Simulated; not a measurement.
# OsTi, PBE: a self-consistent calculation at fixed positions

Program: an electronic-structure code (development build), plane waves with its own PAW datasets. The cell matches entry 1537945 of the Crystallography Open Database, at 0.989 times its volume per atom.

## Input

Lengths are in Å, energies in eV and positions fractional. Keys for the starting density, mixing and convergence are left out.

```yaml
crystal:
  lattice:
    - [3.068952, 0.0, 0.0]
    - [0.0, 3.068952, 0.0]
    - [0.0, 0.0, 3.068952]
  atoms:
    - { symbol: Os, position: [0.0, 0.0, 0.0] }
    - { symbol: Ti, position: [0.5, 0.5, 0.5] }
kpoints:
  mp_grid: { grid: [6, 6, 6], shift: [0.0, 0.0, 0.0] }
magnetization:
  spin_polarized: false
scf:
  occupations: { method: fermi_dirac }
  lower_state_search: "off"
hamiltonian:
  pseudopotentials: { kind: paw }
  xc: pbe
basis:
  ecutwfc: 420
```

## Result

- Free energy: -13885.5969 eV per cell, -6942.7984 eV per atom (its zero depends on the PAW datasets)
- Energy extrapolated to zero smearing: -13885.5890 eV per cell
- Valence electrons: 28
- k-points at the start of the run: 20
- Spin: not polarised

Electrons near each atom are the smooth valence density's integral over a sphere (radii in Å: Os 1.40, Ti 1.40). The spheres may overlap, only waves up to 11 Å⁻¹ are summed, and the values aren't ionic charges.

| Atom | Electrons |
|---|---|
| Os 1 | 15.01 |
| Ti 2 | 11.40 |

Long-wave Fourier components of the smooth valence density, as its integral over the cell times exp(-iG·r), in electrons:

| h k l | d, Å | Re | Im |
|---|---|---|---|
| 0 0 1 | 3.069 | 1.86 | 0.00 |
| 0 1 0 | 3.069 | 1.86 | 0.00 |
| 1 0 0 | 3.069 | 1.86 | 0.00 |
| 0 1 1 | 2.170 | 11.1 | 0.00 |
| 0 1 -1 | 2.170 | 11.1 | 0.00 |
| 1 0 1 | 2.170 | 11.1 | 0.00 |
| 1 0 -1 | 2.170 | 11.1 | 0.00 |
| 1 1 0 | 2.170 | 11.1 | 0.00 |
| 1 -1 0 | 2.170 | 11.1 | 0.00 |
| 1 1 1 | 1.772 | -0.09 | 0.00 |
| 1 1 -1 | 1.772 | -0.09 | 0.00 |
| 1 -1 1 | 1.772 | -0.09 | 0.00 |
| 1 -1 -1 | 1.772 | -0.09 | 0.00 |
| 0 0 2 | 1.534 | 5.79 | 0.00 |

This state isn't known to be the ground state.
